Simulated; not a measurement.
# Zr4Rh4, r2SCAN: a self-consistent calculation at fixed positions

Program: an electronic-structure code (development build), plane waves with its own PAW datasets. The cell is strained, with displaced atoms. It was generated, and needn't be a real material.

## Input

Lengths are in Å, energies in eV and positions fractional. Keys for the starting density, mixing and convergence are left out.

```yaml
crystal:
  lattice:
    - [6.947842, 0.171444, 0.077505]
    - [0.114037, 4.361315, -0.021623]
    - [0.062892, -0.026379, 5.359829]
  atoms:
    - { symbol: Zr, position: [0.175204, 0.265522, 0.13653] }
    - { symbol: Zr, position: [0.30049, 0.751079, 0.672368] }
    - { symbol: Zr, position: [0.652447, 0.266466, 0.373281] }
    - { symbol: Zr, position: [0.784389, 0.74277, 0.866888] }
    - { symbol: Rh, position: [0.034604, 0.224317, 0.604563] }
    - { symbol: Rh, position: [0.457281, 0.723063, 0.11685] }
    - { symbol: Rh, position: [0.529227, 0.250736, 0.883332] }
    - { symbol: Rh, position: [0.988007, 0.747039, 0.375712] }
kpoints:
  mp_grid: { grid: [3, 4, 4], shift: [0.0, 0.0, 0.0] }
magnetization:
  spin_polarized: false
scf:
  occupations: { method: gaussian, width: 0.0851 }
  lower_state_search: "off"
hamiltonian:
  pseudopotentials: { kind: paw }
  xc: r2scan
basis:
  ecutwfc: 500
```

## Result

- Free energy: -42445.3947 eV per cell, -5305.6743 eV per atom (its zero depends on the PAW datasets)
- Energy extrapolated to zero smearing: -42445.3819 eV per cell
- Valence electrons: 116
- k-points at the start of the run: 26
- Spin: not polarised

Electrons near each atom are the smooth valence density's integral over a sphere (radii in Å: Zr 1.40, Rh 1.40). The spheres may overlap, only waves up to 11 Å⁻¹ are summed, and the values aren't ionic charges.

| Atom | Electrons |
|---|---|
| Zr 1 | 9.94 |
| Zr 2 | 9.94 |
| Zr 3 | 9.83 |
| Zr 4 | 9.88 |
| Rh 5 | 16.45 |
| Rh 6 | 16.58 |
| Rh 7 | 16.57 |
| Rh 8 | 16.44 |

Long-wave Fourier components of the smooth valence density, as the integral over the cell of the density times exp(-iG·r), in electrons:

| h k l | d, Å | Re | Im |
|---|---|---|---|
| 1 0 0 | 6.940 | -1.86 | -3.96 |
| 0 0 1 | 5.359 | 1.20 | 0.07 |
| 0 1 0 | 4.357 | -2.40 | 0.06 |
| 1 0 1 | 4.290 | -32.8 | -1.68 |
| 1 0 -1 | 4.194 | -29.7 | 2.31 |
| 1 1 0 | 3.778 | 5.09 | 0.74 |
| 1 -1 0 | 3.608 | 2.59 | -1.20 |
| 2 0 0 | 3.470 | 26.2 | -6.54 |
| 0 1 -1 | 3.398 | -13.6 | -1.11 |
| 0 1 1 | 3.363 | 7.52 | 5.77 |
| 1 1 1 | 3.092 | -5.91 | -0.59 |
| 1 1 -1 | 3.083 | -9.71 | -0.13 |
| 1 -1 1 | 3.022 | 6.74 | 2.83 |
| 1 -1 -1 | 2.964 | 7.02 | 2.55 |

This state isn't known to be the ground state.
